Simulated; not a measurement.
# CaF6Pd, r2SCAN +U with spin-orbit coupling: a self-consistent calculation at fixed positions

Program: an electronic-structure code (development build), plane waves with its own PAW datasets. The cell is strained, with displaced atoms. It was generated, and needn't be a real material.

## Input

Lengths are in Å, energies in eV and positions fractional. Keys for the starting density, mixing and convergence are left out.

```yaml
crystal:
  lattice:
    - [2.75464, 4.650764, 0.050403]
    - [-2.456133, 4.478421, 0.119477]
    - [-2.620361, 1.527263, 4.985649]
  atoms:
    - { symbol: Ca, position: [0.476126, 0.010219, 0.492463] }
    - { symbol: F, position: [0.231834, 0.849411, 0.795447] }
    - { symbol: F, position: [0.917652, 0.45028, 0.798156] }
    - { symbol: F, position: [0.645062, 0.114547, 0.775293] }
    - { symbol: F, position: [0.7489, 0.170676, 0.205333] }
    - { symbol: F, position: [0.074562, 0.544651, 0.206003] }
    - { symbol: F, position: [0.36311, 0.875285, 0.20421] }
    - { symbol: Pd, position: [0.007852, 0.98785, 0.99524], spin: 1, spin_axis: [-0.44902, 0.26171, 0.85433] }
kpoints:
  mp_grid: { grid: [4, 5, 4], shift: [0.0, 0.0, 0.5] }
magnetization:
  noncollinear: true
  spin_orbit: true
scf:
  occupations: { method: fermi_dirac, width: 0.1181 }
hamiltonian:
  pseudopotentials: { kind: paw_fr }
  xc: r2scan
  hubbard:
    projectors: all-electron-ortho-atomic
    sites: [{ species: Pd, l: d, u_eff: 3.43 }]
basis:
  ecutwfc: 500
```

## Result

- Free energy: -13658.1051 eV per cell, -1707.2631 eV per atom (its zero depends on the PAW datasets)
- Energy extrapolated to zero smearing: -13658.1051 eV per cell
- Valence electrons: 70
- k-points at the start of the run: 80
- Spin: spinor wavefunctions, with every site's spin moment under 0.01 μB

Electrons near each atom are the smooth valence density's integral over a sphere (radii in Å: Ca 1.40, F 0.96, Pd 1.40). The spheres may overlap, only waves up to 11 Å⁻¹ are summed, and the values aren't ionic charges.

| Atom | Electrons |
|---|---|
| Ca 1 | 8.48 |
| F 2 | 6.80 |
| F 3 | 6.76 |
| F 4 | 6.71 |
| F 5 | 6.69 |
| F 6 | 6.80 |
| F 7 | 6.71 |
| Pd 8 | 18.36 |

Eigenvalues of the Hubbard occupation matrices (spin and orbital together):

- Pd 8 4d: 0.47 0.47 0.47 0.47 0.98 0.98 0.98 0.98 0.98 0.98

Long-wave Fourier components of the smooth valence density, as its integral over the cell times exp(-iG·r), in electrons:

| h k l | d, Å | Re | Im |
|---|---|---|---|
| 0 0 1 | 4.919 | 17.3 | 0.17 |
| 1 0 0 | 4.429 | 10.8 | -1.17 |
| 1 1 0 | 4.306 | 9.81 | -0.58 |
| 0 1 1 | 4.260 | 8.79 | 3.09 |
| 1 0 -1 | 3.945 | 24.5 | -1.44 |
| 1 1 1 | 3.944 | 22.8 | 0.89 |
| 0 1 0 | 3.706 | 22.9 | 0.21 |
| 0 1 2 | 2.886 | 13.0 | 1.59 |
| 1 0 1 | 2.883 | 14.8 | 1.05 |
| 1 1 -1 | 2.814 | 14.7 | -0.93 |
| 2 1 0 | 2.702 | -0.42 | 0.71 |
| 1 -1 -1 | 2.600 | 1.44 | -1.72 |
| 1 2 1 | 2.550 | 0.48 | 0.97 |
| 1 1 2 | 2.522 | 5.07 | -0.50 |

This state isn't known to be the ground state.
